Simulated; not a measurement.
# Te2I2Bi2, PBEsol: a self-consistent calculation at fixed positions

Program: an electronic-structure code (development build), plane waves with its own PAW datasets. The cell is strained, with displaced atoms. It was generated, and needn't be a real material.

## Input

Lengths are in Å, energies in eV and positions fractional. Keys for the starting density, mixing and convergence are left out.

```yaml
crystal:
  lattice:
    - [6.58799, 3.680649, -0.070555]
    - [-2.248058, 3.770821, -0.011772]
    - [4.3718, -0.093152, 6.922526]
  atoms:
    - { symbol: Te, position: [0.11673, 0.216892, 0.418027] }
    - { symbol: Te, position: [0.634053, 0.696216, 0.429661] }
    - { symbol: I, position: [0.31876, 0.385345, 0.729919] }
    - { symbol: I, position: [0.790256, 0.863039, 0.721381] }
    - { symbol: Bi, position: [0.989286, 0.00855, 0.004409] }
    - { symbol: Bi, position: [0.498214, 0.4607, 0.992924] }
kpoints:
  mp_grid: { grid: [3, 4, 3], shift: [0.5, 0.5, 0.0] }
magnetization:
  spin_polarized: false
scf:
  occupations: { method: fermi_dirac, width: 0.1416 }
  lower_state_search: "off"
hamiltonian:
  pseudopotentials: { kind: paw }
  xc: pbesol
basis:
  ecutwfc: 420
```

## Result

- Free energy: -53149.0529 eV per cell, -8858.1755 eV per atom (its zero depends on the PAW datasets)
- Energy extrapolated to zero smearing: -53148.9134 eV per cell
- Valence electrons: 96
- k-points at the start of the run: 18
- Spin: not polarised

Electrons near each atom are the smooth valence density's integral over a sphere (radii in Å: Te 1.40, I 1.40, Bi 1.40). The spheres may overlap, only waves up to 11 Å⁻¹ are summed, and the values aren't ionic charges.

| Atom | Electrons |
|---|---|
| Te 1 | 13.91 |
| Te 2 | 13.94 |
| I 3 | 14.98 |
| I 4 | 14.98 |
| Bi 5 | 12.60 |
| Bi 6 | 12.65 |

Long-wave Fourier components of the smooth valence density, as its integral over the cell times exp(-iG·r), in electrons:

| h k l | d, Å | Re | Im |
|---|---|---|---|
| 0 0 1 | 6.951 | -4.07 | 16.8 |
| 1 0 0 | 6.682 | -1.43 | 2.67 |
| 1 0 1 | 6.578 | -1.42 | -6.03 |
| 0 1 -1 | 4.192 | 3.44 | -2.16 |
| 0 1 0 | 4.178 | -2.41 | -2.29 |
| 1 0 -1 | 3.982 | 0.32 | 2.56 |
| 1 0 2 | 3.916 | 3.02 | 1.85 |
| 1 -1 1 | 3.840 | -6.25 | 0.46 |
| 2 0 1 | 3.771 | -2.65 | 1.18 |
| 1 1 0 | 3.747 | -2.20 | 4.36 |
| 0 0 2 | 3.475 | 8.59 | 10.9 |
| 1 -1 0 | 3.368 | 54.9 | 18.3 |
| 1 -1 2 | 3.355 | 3.28 | 4.50 |
| 2 0 0 | 3.341 | 0.50 | -5.31 |

This state isn't known to be the ground state.
